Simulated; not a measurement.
# Ge2Se4, a composed functional: a self-consistent calculation at fixed positions

Program: an electronic-structure code (development build), plane waves with its own PAW datasets. The cell matches entry 1521080 of the Crystallography Open Database, at 0.992 times its volume per atom.

## Input

Lengths are in Å, energies in eV and positions fractional. Keys for the starting density, mixing and convergence are left out.

```yaml
crystal:
  lattice:
    - [0.0, 5.492909, 0.0]
    - [5.492909, 0.0, 0.0]
    - [2.746454, 2.746454, -4.955716]
  atoms:
    - { symbol: Ge, position: [0.5, 0.5, 0.0] }
    - { symbol: Se, position: [0.3882, 0.8944, 0.7436] }
    - { symbol: Se, position: [0.1056, 0.1318, 0.2564] }
    - { symbol: Se, position: [0.8682, 0.362, 0.7436] }
    - { symbol: Se, position: [0.638, 0.6118, 0.2564] }
    - { symbol: Ge, position: [0.25, 0.75, 0.5] }
kpoints:
  mp_grid: { grid: [4, 4, 4], shift: [0.0, 0.0, 0.0] }
magnetization:
  spin_polarized: false
scf:
  occupations: { method: fermi_dirac }
  lower_state_search: "off"
hamiltonian:
  pseudopotentials: { kind: paw }
  xc:
    exchange: { pbe: { weight: 1.0, kappa: 1.288, mu: 0.2767 } }
    correlation: lyp
basis:
  ecutwfc: 420
```

## Result

- Free energy: -30675.0646 eV per cell, -5112.5108 eV per atom (its zero depends on the PAW datasets)
- Energy extrapolated to zero smearing: -30675.0644 eV per cell
- Valence electrons: 92
- k-points at the start of the run: 14
- Spin: not polarised

Electrons near each atom are the smooth valence density's integral over a sphere (radii in Å: Ge 1.40, Se 1.40). The spheres may overlap, only waves up to 11 Å⁻¹ are summed, and the values aren't ionic charges.

| Atom | Electrons |
|---|---|
| Ge 1 | 13.24 |
| Se 2 | 15.09 |
| Se 3 | 15.09 |
| Se 4 | 15.09 |
| Se 5 | 15.09 |
| Ge 6 | 13.14 |

Long-wave Fourier components of the smooth valence density, as its integral over the cell times exp(-iG·r), in electrons:

| h k l | d, Å | Re | Im |
|---|---|---|---|
| 0 0 1 | 4.956 | -2.18 | 0.00 |
| 0 1 0 | 4.804 | -10.9 | 8.45 |
| 0 1 1 | 4.804 | -10.9 | -8.45 |
| 1 0 0 | 4.804 | -10.9 | -8.45 |
| 1 0 1 | 4.804 | -10.9 | 8.45 |
| 1 1 1 | 3.884 | -0.27 | 0.00 |
| 1 -1 0 | 3.884 | -0.27 | 0.00 |
| 1 1 2 | 3.057 | 19.6 | 43.9 |
| 1 1 0 | 3.057 | 19.6 | -43.9 |
| 1 -1 1 | 3.057 | 19.6 | -43.9 |
| 1 -1 -1 | 3.057 | 19.6 | 43.9 |
| 0 1 2 | 2.831 | -9.73 | 11.4 |
| 0 1 -1 | 2.831 | -9.73 | -11.4 |
| 1 0 2 | 2.831 | -9.73 | -11.4 |

This state isn't known to be the ground state.
